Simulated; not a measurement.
# GeZn4P3, r2SCAN with spin-orbit coupling: a self-consistent calculation at fixed positions

Program: an electronic-structure code (development build), plane waves with its own PAW datasets. The cell is a known structure type with other elements put in, at an estimated volume. It was generated, and needn't be a real material.

## Input

Lengths are in Å, energies in eV and positions fractional. Keys for the starting density, mixing and convergence are left out.

```yaml
crystal:
  lattice:
    - [3.801875, 0.0, 0.0]
    - [-1.900938, 3.292521, 0.0]
    - [0.0, -2.195011, 10.708735]
  atoms:
    - { symbol: Ge, position: [0.5, 0.0, 0.5] }
    - { symbol: Zn, position: [0.30324, 0.60648, 0.90972] }
    - { symbol: Zn, position: [0.69676, 0.39352, 0.09028] }
    - { symbol: Zn, position: [0.08656, 0.17312, 0.25968] }
    - { symbol: Zn, position: [0.91344, 0.82688, 0.74032] }
    - { symbol: P, position: [0.23407, 0.46814, 0.70221] }
    - { symbol: P, position: [0.76593, 0.53186, 0.29779] }
    - { symbol: P, position: [0.0, 0.0, 0.0] }
kpoints:
  mp_grid: { grid: [6, 6, 2], shift: [0.0, 0.5, 0.0] }
magnetization:
  noncollinear: true
  spin_orbit: true
scf:
  occupations: { method: gaussian, width: 0.0665 }
hamiltonian:
  pseudopotentials: { kind: paw_fr }
  xc: r2scan
basis:
  ecutwfc: 500
```

## Result

- Free energy: -19869.7103 eV per cell, -2483.7138 eV per atom (its zero depends on the PAW datasets)
- Energy extrapolated to zero smearing: -19869.7085 eV per cell
- Valence electrons: 77
- k-points at the start of the run: 24
- Spin: spinor wavefunctions, with every site's spin moment under 0.01 μB

Electrons near each atom are the smooth valence density's integral over a sphere (radii in Å: Ge 1.40, Zn 1.40, P 1.39). The spheres may overlap, only waves up to 11 Å⁻¹ are summed, and the values aren't ionic charges.

| Atom | Electrons |
|---|---|
| Ge 1 | 12.35 |
| Zn 2 | 11.67 |
| Zn 3 | 11.67 |
| Zn 4 | 11.76 |
| Zn 5 | 11.76 |
| P 6 | 4.97 |
| P 7 | 4.97 |
| P 8 | 4.91 |

Long-wave Fourier components of the smooth valence density, as its integral over the cell times exp(-iG·r), in electrons:

| h k l | d, Å | Re | Im |
|---|---|---|---|
| 0 0 1 | 10.709 | 6.53 | 0.00 |
| 0 0 2 | 5.354 | -2.38 | 0.00 |
| 0 0 3 | 3.570 | -3.15 | 0.00 |
| 0 1 -1 | 3.275 | 1.92 | 0.00 |
| 1 -1 0 | 3.275 | 1.93 | 0.00 |
| 1 0 0 | 3.275 | 1.93 | 0.00 |
| 0 1 0 | 3.225 | 2.30 | 0.00 |
| 1 -1 1 | 3.225 | 2.29 | 0.00 |
| 1 0 -1 | 3.225 | 2.29 | 0.00 |
| 0 1 -2 | 3.046 | 9.33 | 0.00 |
| 1 0 1 | 3.046 | 9.28 | 0.00 |
| 1 -1 -1 | 3.046 | 9.28 | 0.00 |
| 0 1 1 | 2.930 | -37.8 | 0.00 |
| 1 -1 2 | 2.930 | -37.8 | 0.00 |

This state isn't known to be the ground state.
